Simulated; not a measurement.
# Tl2In2, PBE0: a self-consistent calculation at fixed positions

Program: an electronic-structure code (development build), plane waves with its own PAW datasets. The cell is a known structure type with other elements put in, at an estimated volume. It was generated, and needn't be a real material.

## Input

Lengths are in Å, energies in eV and positions fractional. Keys for the starting density, mixing and convergence are left out.

```yaml
crystal:
  lattice:
    - [4.891337, 0.0, 0.0]
    - [-2.445669, 4.236024, 0.0]
    - [0.0, 0.0, 6.116935]
  atoms:
    - { symbol: Tl, position: [0.3333, 0.6667, 0.25] }
    - { symbol: Tl, position: [0.6666, 0.3333, 0.75] }
    - { symbol: In, position: [0.0, 0.0, 0.0] }
    - { symbol: In, position: [0.0, 0.0, 0.5] }
kpoints:
  mp_grid: { grid: [3, 3, 2], shift: [0, 0, 0] }
magnetization:
  spin_polarized: false
scf:
  occupations: { method: fermi_dirac, width: 0.0687 }
hamiltonian:
  pseudopotentials: { kind: paw }
  xc: pbe0
basis:
  ecutwfc: 420
```

## Result

The hybrid ran on the mesh above. Its free energy and density were then corrected to a 4×4×3 mesh, by adding the change that a PBE run showed between the two meshes.

- Free energy: -34090.8028 eV per cell, -8522.7007 eV per atom (its zero depends on the PAW datasets)
- Valence electrons: 52
- k-points at the start of the run: 8
- Spin: not polarised

Electrons near each atom are the smooth valence density's integral over a sphere (radii in Å: Tl 1.40, In 1.40). The spheres may overlap, only waves up to 11 Å⁻¹ are summed, and the values aren't ionic charges.

| Atom | Electrons |
|---|---|
| Tl 1 | 11.24 |
| Tl 2 | 11.24 |
| In 3 | 11.37 |
| In 4 | 11.37 |

Long-wave Fourier components of the smooth valence density, as its integral over the cell times exp(-iG·r), in electrons:

| h k l | d, Å | Re | Im |
|---|---|---|---|
| 0 1 0 | 4.236 | 10.0 | 0.00 |
| 1 0 0 | 4.236 | 9.94 | 0.00 |
| 1 -1 0 | 4.236 | 9.94 | 0.00 |
| 0 1 1 | 3.482 | 13.8 | 0.00 |
| 0 1 -1 | 3.482 | -13.8 | 0.00 |
| 1 0 1 | 3.482 | -13.8 | 0.00 |
| 1 0 -1 | 3.482 | 13.8 | 0.00 |
| 1 -1 1 | 3.482 | 13.8 | 0.00 |
| 1 -1 -1 | 3.482 | -13.8 | 0.00 |
| 0 0 2 | 3.058 | 1.04 | 0.00 |
| 0 1 2 | 2.480 | 17.9 | 0.00 |
| 0 1 -2 | 2.480 | 17.9 | 0.00 |
| 1 0 2 | 2.480 | 17.9 | 0.00 |
| 1 0 -2 | 2.480 | 17.9 | 0.00 |

This state isn't known to be the ground state.
